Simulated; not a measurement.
# Be3InN, a composed functional: a self-consistent calculation at fixed positions

Program: an electronic-structure code (development build), plane waves with its own PAW datasets. The cell is a known structure type with other elements put in, at an estimated volume. It was generated, and needn't be a real material.

## Input

Lengths are in Å, energies in eV and positions fractional. Keys for the starting density, mixing and convergence are left out.

```yaml
crystal:
  lattice:
    - [3.878095, 0.0, 0.0]
    - [0.0, 3.878095, 0.0]
    - [0.0, 0.0, 3.878095]
  atoms:
    - { symbol: Be, position: [0.5, 0.5, 0.0] }
    - { symbol: Be, position: [0.0, 0.5, 0.5] }
    - { symbol: Be, position: [0.5, 0.0, 0.5] }
    - { symbol: In, position: [0.0, 0.0, 0.0] }
    - { symbol: "N", position: [0.5, 0.5, 0.5] }
kpoints:
  mp_grid: { grid: [5, 5, 5], shift: [0.5, 0.5, 0.5] }
magnetization:
  spin_polarized: false
scf:
  occupations: { method: cold, width: 0.015 }
  lower_state_search: "off"
hamiltonian:
  pseudopotentials: { kind: paw }
  xc: { exchange: { rpbe: 0.86, slater: 0.14 }, correlation: vwn5 }
basis:
  ecutwfc: 420
```

## Result

- Free energy: -6308.2549 eV per cell, -1261.6510 eV per atom (its zero depends on the PAW datasets)
- Energy extrapolated to zero smearing: -6308.2548 eV per cell
- Valence electrons: 24
- k-points at the start of the run: 10
- Spin: not polarised

Electrons near each atom are the smooth valence density's integral over a sphere (radii in Å: Be 1.31, In 1.40, N 1.02). The spheres may overlap, only waves up to 11 Å⁻¹ are summed, and the values aren't ionic charges.

| Atom | Electrons |
|---|---|
| Be 1 | 1.91 |
| Be 2 | 1.91 |
| Be 3 | 1.91 |
| In 4 | 11.72 |
| N 5 | 4.92 |

Long-wave Fourier components of the smooth valence density, as its integral over the cell times exp(-iG·r), in electrons:

| h k l | d, Å | Re | Im |
|---|---|---|---|
| 0 0 1 | 3.878 | 4.28 | 0.00 |
| 0 1 0 | 3.878 | 4.28 | 0.00 |
| 1 0 0 | 3.878 | 4.28 | 0.00 |
| 0 1 1 | 2.742 | 9.80 | 0.00 |
| 0 1 -1 | 2.742 | 9.80 | 0.00 |
| 1 0 1 | 2.742 | 9.80 | 0.00 |
| 1 0 -1 | 2.742 | 9.80 | 0.00 |
| 1 1 0 | 2.742 | 9.80 | 0.00 |
| 1 -1 0 | 2.742 | 9.80 | 0.00 |
| 1 1 1 | 2.239 | 3.26 | 0.00 |
| 1 1 -1 | 2.239 | 3.26 | 0.00 |
| 1 -1 1 | 2.239 | 3.26 | 0.00 |
| 1 -1 -1 | 2.239 | 3.26 | 0.00 |
| 0 0 2 | 1.939 | 6.51 | 0.00 |

This state isn't known to be the ground state.
